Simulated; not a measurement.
# K4I4, r2SCAN: a self-consistent calculation at fixed positions

Program: an electronic-structure code (development build), plane waves with its own PAW datasets. The cell is disordered. It was generated, and needn't be a real material.

## Input

Lengths are in Å, energies in eV and positions fractional. Keys for the starting density, mixing and convergence are left out.

```yaml
crystal:
  lattice:
    - [7.863789, -0.330873, -0.573449]
    - [-1.133407, 7.09193, -0.274977]
    - [-0.164388, -1.239439, 7.289001]
  atoms:
    - { symbol: K, position: [0.715816, 0.185329, 0.701079] }
    - { symbol: K, position: [0.86086, 0.692911, 0.59238] }
    - { symbol: K, position: [0.278833, 0.434746, 0.695909] }
    - { symbol: K, position: [0.068517, 0.41383, 0.168432] }
    - { symbol: I, position: [0.626753, 0.657546, 0.090552] }
    - { symbol: I, position: [0.498573, 0.304466, 0.293772] }
    - { symbol: I, position: [0.396211, 0.942724, 0.941958] }
    - { symbol: I, position: [0.030345, 0.921337, 0.231411] }
kpoints:
  mp_grid: { grid: [3, 3, 3], shift: [0.5, 0.5, 0.0] }
magnetization:
  spin_polarized: false
scf:
  occupations: { method: fermi_dirac }
  lower_state_search: "off"
hamiltonian:
  pseudopotentials: { kind: paw }
  xc: r2scan
basis:
  ecutwfc: 500
```

## Result

- Free energy: -36288.0191 eV per cell, -4536.0024 eV per atom (its zero depends on the PAW datasets)
- Energy extrapolated to zero smearing: -36287.9687 eV per cell
- Valence electrons: 104
- k-points at the start of the run: 14
- Spin: not polarised

Electrons near each atom are the smooth valence density's integral over a sphere (radii in Å: K 1.40, I 1.40). The spheres may overlap, only waves up to 11 Å⁻¹ are summed, and the values aren't ionic charges.

| Atom | Electrons |
|---|---|
| K 1 | 7.79 |
| K 2 | 7.79 |
| K 3 | 7.80 |
| K 4 | 7.78 |
| I 5 | 15.11 |
| I 6 | 15.11 |
| I 7 | 15.10 |
| I 8 | 15.11 |

Long-wave Fourier components of the smooth valence density, as its integral over the cell times exp(-iG·r), in electrons:

| h k l | d, Å | Re | Im |
|---|---|---|---|
| 1 0 0 | 7.672 | -14.9 | 1.17 |
| 0 0 1 | 7.184 | 17.5 | -21.0 |
| 0 1 0 | 6.873 | 1.22 | 4.33 |
| 1 -1 0 | 5.785 | 13.3 | -17.7 |
| 0 1 -1 | 5.628 | 8.76 | 13.6 |
| 1 0 -1 | 5.624 | -13.8 | -0.63 |
| 1 0 1 | 4.932 | -12.4 | -9.95 |
| 1 -1 1 | 4.713 | -21.2 | -18.1 |
| 1 1 0 | 4.641 | -1.46 | 3.86 |
| 0 1 1 | 4.494 | 8.65 | 15.4 |
| 1 1 -1 | 4.382 | -9.42 | -17.8 |
| 1 -1 -1 | 4.324 | 11.0 | 29.7 |
| 2 0 0 | 3.836 | 18.0 | -3.76 |
| 2 -1 0 | 3.712 | 9.94 | 13.0 |

This state isn't known to be the ground state.
